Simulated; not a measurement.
# ErSe2Rb, PBE: a self-consistent calculation at fixed positions

Program: an electronic-structure code (development build), plane waves with its own PAW datasets. The cell is a known structure type with other elements put in, then strained and with its atoms displaced. It was generated, and needn't be a real material.

## Input

Lengths are in Å, energies in eV and positions fractional. Keys for the starting density, mixing and convergence are left out.

```yaml
crystal:
  lattice:
    - [3.83733, 0.018676, 0.041323]
    - [-1.902491, 3.560321, -0.151554]
    - [0.067231, -2.665108, 7.902969]
  atoms:
    - { symbol: Er, position: [0.498068, 0.983783, 0.49417] }
    - { symbol: Se, position: [0.225969, 0.435393, 0.656026] }
    - { symbol: Se, position: [0.736888, 0.529946, 0.308792] }
    - { symbol: Rb, position: [0.003639, 0.954164, 0.005343] }
kpoints:
  mp_grid: { grid: [5, 5, 3], shift: [0.5, 0.5, 0.0] }
magnetization:
  spin_polarized: false
scf:
  occupations: { method: fermi_dirac }
  lower_state_search: "off"
hamiltonian:
  pseudopotentials: { kind: paw }
  xc: pbe
basis:
  ecutwfc: 420
```

## Result

- Free energy: -26296.5723 eV per cell, -6574.1431 eV per atom (its zero depends on the PAW datasets)
- Energy extrapolated to zero smearing: -26296.3161 eV per cell
- Valence electrons: 63
- k-points at the start of the run: 38
- Spin: not polarised

Electrons near each atom are the smooth valence density's integral over a sphere (radii in Å: Er 1.40, Se 1.40, Rb 1.40). The spheres may overlap, only waves up to 11 Å⁻¹ are summed, and the values aren't ionic charges.

| Atom | Electrons |
|---|---|
| Er 1 | 20.30 |
| Se 2 | 15.27 |
| Se 3 | 15.22 |
| Rb 4 | 7.49 |

Long-wave Fourier components of the smooth valence density, as its integral over the cell times exp(-iG·r), in electrons:

| h k l | d, Å | Re | Im |
|---|---|---|---|
| 0 0 1 | 7.799 | -26.4 | -2.55 |
| 0 0 2 | 3.899 | 7.85 | -2.35 |
| 0 1 -1 | 3.561 | -6.79 | 0.55 |
| 1 0 0 | 3.350 | -9.94 | -0.19 |
| 0 1 0 | 3.340 | -2.28 | 0.50 |
| 1 -1 0 | 3.304 | -4.78 | -0.01 |
| 1 -1 1 | 3.279 | -2.76 | -5.07 |
| 1 0 -1 | 3.273 | -0.91 | -0.46 |
| 0 1 -2 | 3.147 | 36.9 | -0.04 |
| 1 0 1 | 2.915 | 36.5 | 4.71 |
| 1 -1 -1 | 2.851 | 33.1 | -4.46 |
| 1 -1 2 | 2.803 | 2.67 | 1.88 |
| 1 0 -2 | 2.768 | 6.41 | -0.72 |
| 0 1 1 | 2.739 | 4.08 | 2.19 |

This state isn't known to be the ground state.
